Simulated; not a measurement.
# C, r2SCAN: a self-consistent calculation at fixed positions

Program: an electronic-structure code (development build), plane waves with its own PAW datasets. The system is an isolated atom, molecule or cluster in a periodic box.

## Input

Lengths are in Å, energies in eV and positions fractional. Keys for the starting density, mixing and convergence are left out.

```yaml
crystal:
  lattice:
    - [9.583091, 0.0, 0.0]
    - [0.0, 9.589925, 0.0]
    - [0.0, 0.0, 11.75939]
  atoms:
    - { symbol: C, position: [0.190976, 0.506181, 0.006117] }
kpoints:
  mp_grid: { grid: [1, 1, 1], shift: [0.0, 0.0, 0.0] }
magnetization:
  spin_polarized: false
scf:
  occupations: { method: fermi_dirac }
  lower_state_search: "off"
hamiltonian:
  pseudopotentials: { kind: paw }
  xc: r2scan
basis:
  ecutwfc: 500
```

## Result

- Free energy: -242.2299 eV per cell, -242.2299 eV per atom (its zero depends on the PAW datasets)
- Energy extrapolated to zero smearing: -242.0390 eV per cell
- Valence electrons: 4
- k-points at the start of the run: 1
- Spin: not polarised

Electrons near each atom are the smooth valence density's integral over a sphere (radii in Å: C 1.06). The spheres may overlap, only waves up to 11 Å⁻¹ are summed, and the values aren't ionic charges.

| Atom | Electrons |
|---|---|
| C 1 | 2.85 |

Long-wave Fourier components of the smooth valence density, as its integral over the cell times exp(-iG·r), in electrons:

| h k l | d, Å | Re | Im |
|---|---|---|---|
| 0 0 1 | 11.759 | 3.81 | -0.15 |
| 0 1 0 | 9.590 | -3.72 | 0.14 |
| 1 0 0 | 9.583 | 1.35 | -3.47 |
| 0 1 1 | 7.432 | -3.55 | 0.28 |
| 0 1 -1 | 7.432 | -3.56 | 0.00 |
| 1 0 1 | 7.429 | 1.16 | -3.36 |
| 1 0 -1 | 7.429 | 1.42 | -3.26 |
| 1 1 0 | 6.779 | -1.13 | 3.29 |
| 1 -1 0 | 6.779 | -1.39 | 3.19 |
| 0 0 2 | 5.880 | 3.32 | -0.26 |
| 1 1 1 | 5.873 | -0.96 | 3.18 |
| 1 1 -1 | 5.873 | -1.20 | 3.10 |
| 1 -1 1 | 5.873 | -1.21 | 3.10 |
| 1 -1 -1 | 5.873 | -1.44 | 3.00 |

This state isn't known to be the ground state.
